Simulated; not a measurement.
# ZrRb2Cl6, r2SCAN: a self-consistent calculation at fixed positions

Program: an electronic-structure code (development build), plane waves with its own PAW datasets. The cell is strained, with displaced atoms. It was generated, and needn't be a real material.

## Input

Lengths are in Å, energies in eV and positions fractional. Keys for the starting density, mixing and convergence are left out.

```yaml
crystal:
  lattice:
    - [-0.077695, 5.237131, 5.200633]
    - [5.010095, 0.037289, 5.085649]
    - [5.054332, 5.166384, -0.006949]
  atoms:
    - { symbol: Zr, position: [0.996536, 0.979121, 0.016599] }
    - { symbol: Rb, position: [0.266811, 0.248723, 0.227948] }
    - { symbol: Rb, position: [0.76373, 0.756471, 0.723829] }
    - { symbol: Cl, position: [0.764521, 0.212142, 0.239486] }
    - { symbol: Cl, position: [0.276116, 0.72735, 0.236708] }
    - { symbol: Cl, position: [0.232853, 0.773382, 0.769109] }
    - { symbol: Cl, position: [0.746159, 0.248723, 0.766956] }
    - { symbol: Cl, position: [0.239422, 0.233179, 0.770055] }
    - { symbol: Cl, position: [0.792787, 0.763055, 0.205705] }
kpoints:
  mp_grid: { grid: [3, 3, 3], shift: [0.5, 0.5, 0.0] }
magnetization:
  spin_polarized: false
scf:
  occupations: { method: fermi_dirac }
  lower_state_search: "off"
hamiltonian:
  pseudopotentials: { kind: paw }
  xc: r2scan
basis:
  ecutwfc: 500
```

## Result

- Free energy: -17271.5299 eV per cell, -1919.0589 eV per atom (its zero depends on the PAW datasets)
- Energy extrapolated to zero smearing: -17271.5299 eV per cell
- Valence electrons: 72
- k-points at the start of the run: 14
- Spin: not polarised

Electrons near each atom are the smooth valence density's integral over a sphere (radii in Å: Zr 1.40, Rb 1.40, Cl 1.28). The spheres may overlap, only waves up to 11 Å⁻¹ are summed, and the values aren't ionic charges.

| Atom | Electrons |
|---|---|
| Zr 1 | 10.28 |
| Rb 2 | 7.44 |
| Rb 3 | 7.43 |
| Cl 4 | 6.33 |
| Cl 5 | 6.23 |
| Cl 6 | 6.33 |
| Cl 7 | 6.24 |
| Cl 8 | 6.25 |
| Cl 9 | 6.41 |

Long-wave Fourier components of the smooth valence density, as the integral over the cell of the density times exp(-iG·r), in electrons:

| h k l | d, Å | Re | Im |
|---|---|---|---|
| 1 0 0 | 6.028 | 11.4 | -0.03 |
| 0 0 1 | 5.920 | 13.8 | -0.72 |
| 1 1 1 | 5.907 | 13.1 | 0.40 |
| 0 1 0 | 5.851 | 12.2 | 1.15 |
| 1 0 1 | 5.182 | 6.96 | -1.04 |
| 1 1 0 | 5.145 | 7.44 | 4.47 |
| 0 1 1 | 5.070 | 7.36 | -0.05 |
| 2 1 1 | 3.690 | 8.70 | 1.95 |
| 1 0 -1 | 3.655 | 8.83 | -1.00 |
| 1 -1 0 | 3.635 | 8.78 | -0.98 |
| 0 1 -1 | 3.614 | 8.37 | 0.36 |
| 1 1 2 | 3.613 | 8.53 | 2.25 |
| 1 2 1 | 3.569 | 8.84 | 1.52 |
| 2 0 1 | 3.147 | 8.92 | -0.60 |

This state isn't known to be the ground state.
